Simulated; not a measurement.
# PdMn, PBE: a self-consistent calculation at fixed positions

Program: an electronic-structure code (development build), plane waves with its own PAW datasets. The cell is a known structure type with other elements put in, at an estimated volume. It was generated, and needn't be a real material.

## Input

Lengths are in Å, energies in eV and positions fractional. Keys for the starting density, mixing and convergence are left out.

```yaml
crystal:
  lattice:
    - [2.943936, 0.0, 0.0]
    - [0.0, 2.943936, 0.0]
    - [0.0, 0.0, 2.943936]
  atoms:
    - { symbol: Pd, position: [0.0, 0.0, 0.0] }
    - { symbol: Mn, position: [0.5, 0.5, 0.5] }
kpoints:
  mp_grid: { grid: [6, 6, 6], shift: [0.0, 0.0, 0.0] }
magnetization:
  spin_polarized: false
scf:
  occupations: { method: gaussian, width: 0.0722 }
  lower_state_search: "off"
hamiltonian:
  pseudopotentials: { kind: paw }
  xc: pbe
basis:
  ecutwfc: 420
```

## Result

- Free energy: -10870.5607 eV per cell, -5435.2804 eV per atom (its zero depends on the PAW datasets)
- Energy extrapolated to zero smearing: -10870.5519 eV per cell
- Valence electrons: 33
- k-points at the start of the run: 20
- Spin: not polarised

Electrons near each atom are the smooth valence density's integral over a sphere (radii in Å: Pd 1.40, Mn 1.40). The spheres may overlap, only waves up to 11 Å⁻¹ are summed, and the values aren't ionic charges.

| Atom | Electrons |
|---|---|
| Pd 1 | 17.67 |
| Mn 2 | 14.78 |

Long-wave Fourier components of the smooth valence density, as its integral over the cell times exp(-iG·r), in electrons:

| h k l | d, Å | Re | Im |
|---|---|---|---|
| 0 0 1 | 2.944 | 1.17 | 0.00 |
| 0 1 0 | 2.944 | 1.17 | 0.00 |
| 1 0 0 | 2.944 | 1.17 | 0.00 |
| 0 1 1 | 2.082 | 15.6 | 0.00 |
| 0 1 -1 | 2.082 | 15.6 | 0.00 |
| 1 0 1 | 2.082 | 15.6 | 0.00 |
| 1 0 -1 | 2.082 | 15.6 | 0.00 |
| 1 1 0 | 2.082 | 15.6 | 0.00 |
| 1 -1 0 | 2.082 | 15.6 | 0.00 |
| 1 1 1 | 1.700 | -0.66 | 0.00 |
| 1 1 -1 | 1.700 | -0.66 | 0.00 |
| 1 -1 1 | 1.700 | -0.66 | 0.00 |
| 1 -1 -1 | 1.700 | -0.66 | 0.00 |
| 0 0 2 | 1.472 | 9.07 | 0.00 |

This state isn't known to be the ground state.
